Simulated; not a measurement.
# Nd2I2O2, r2SCANh: a self-consistent calculation at fixed positions

Program: an electronic-structure code (development build), plane waves with its own PAW datasets. The cell is a known structure type with other elements put in, at an estimated volume. It was generated, and needn't be a real material.

## Input

Lengths are in Å, energies in eV and positions fractional. Keys for the starting density, mixing and convergence are left out.

```yaml
crystal:
  lattice:
    - [3.894917, 0.0, 0.0]
    - [0.0, 3.894917, 0.0]
    - [0.0, 0.0, 9.275727]
  atoms:
    - { symbol: Nd, position: [0.75, 0.75, 0.38386], spin: 3.0 }
    - { symbol: Nd, position: [0.25, 0.25, 0.61614], spin: 3.0 }
    - { symbol: I, position: [0.25, 0.25, 0.17918] }
    - { symbol: I, position: [0.75, 0.75, 0.82082] }
    - { symbol: O, position: [0.75, 0.25, 0.5] }
    - { symbol: O, position: [0.25, 0.75, 0.5] }
kpoints:
  mp_grid: { grid: [3, 3, 1], shift: [0, 0, 0] }
magnetization:
  spin_polarized: true
scf:
  occupations: { method: fermi_dirac }
hamiltonian:
  pseudopotentials: { kind: paw }
  xc: r2scanh
total_charge: 1
basis:
  ecutwfc: 500
```

## Result

The hybrid ran on the mesh above. Its free energy and density were then corrected to a 5×5×2 mesh, by adding the change that an r2SCAN run showed between the two meshes.

- Free energy: -30903.3654 eV per cell, -5150.5609 eV per atom (its zero depends on the PAW datasets)
- Valence electrons: 73
- Spin: collinear
- Total spin moment of the cell: about 5.0 μB

Electrons near each atom are the smooth valence density's integral over a sphere (radii in Å: Nd 1.40, I 1.40, O 0.95). The spheres may overlap, only waves up to 11 Å⁻¹ are summed, and the values aren't ionic charges. The spin moments are the program's own, from other spheres that don't overlap.

| Atom | Electrons | Spin moment, μB |
|---|---|---|
| Nd 1 | 11.62 | 2.80 |
| Nd 2 | 11.62 | 2.80 |
| I 3 | 15.00 | -0.37 |
| I 4 | 15.00 | -0.37 |
| O 5 | 5.84 | -0.05 |
| O 6 | 5.84 | -0.05 |

Long-wave Fourier components of the smooth valence density, as its integral over the cell times exp(-iG·r), in electrons:

| h k l | d, Å | Re | Im |
|---|---|---|---|
| 0 0 1 | 9.276 | -16.8 | 0.00 |
| 0 0 2 | 4.638 | -3.66 | 0.00 |
| 0 1 1 | 3.591 | -10.4 | 0.00 |
| 0 1 -1 | 3.591 | 10.4 | 0.00 |
| 1 0 1 | 3.591 | -10.4 | 0.00 |
| 1 0 -1 | 3.591 | 10.4 | 0.00 |
| 0 0 3 | 3.092 | -21.4 | 0.00 |
| 0 1 2 | 2.983 | -28.4 | 0.00 |
| 0 1 -2 | 2.983 | 28.4 | 0.00 |
| 1 0 2 | 2.983 | -28.4 | 0.00 |
| 1 0 -2 | 2.983 | 28.4 | 0.00 |
| 1 1 0 | 2.754 | -21.6 | 0.00 |
| 1 -1 0 | 2.754 | 21.6 | 0.00 |
| 1 1 1 | 2.640 | -7.88 | 0.00 |

This state isn't known to be the ground state. A hybrid can settle in a wrong state on a partly filled d or f shell, so these values are doubtful.
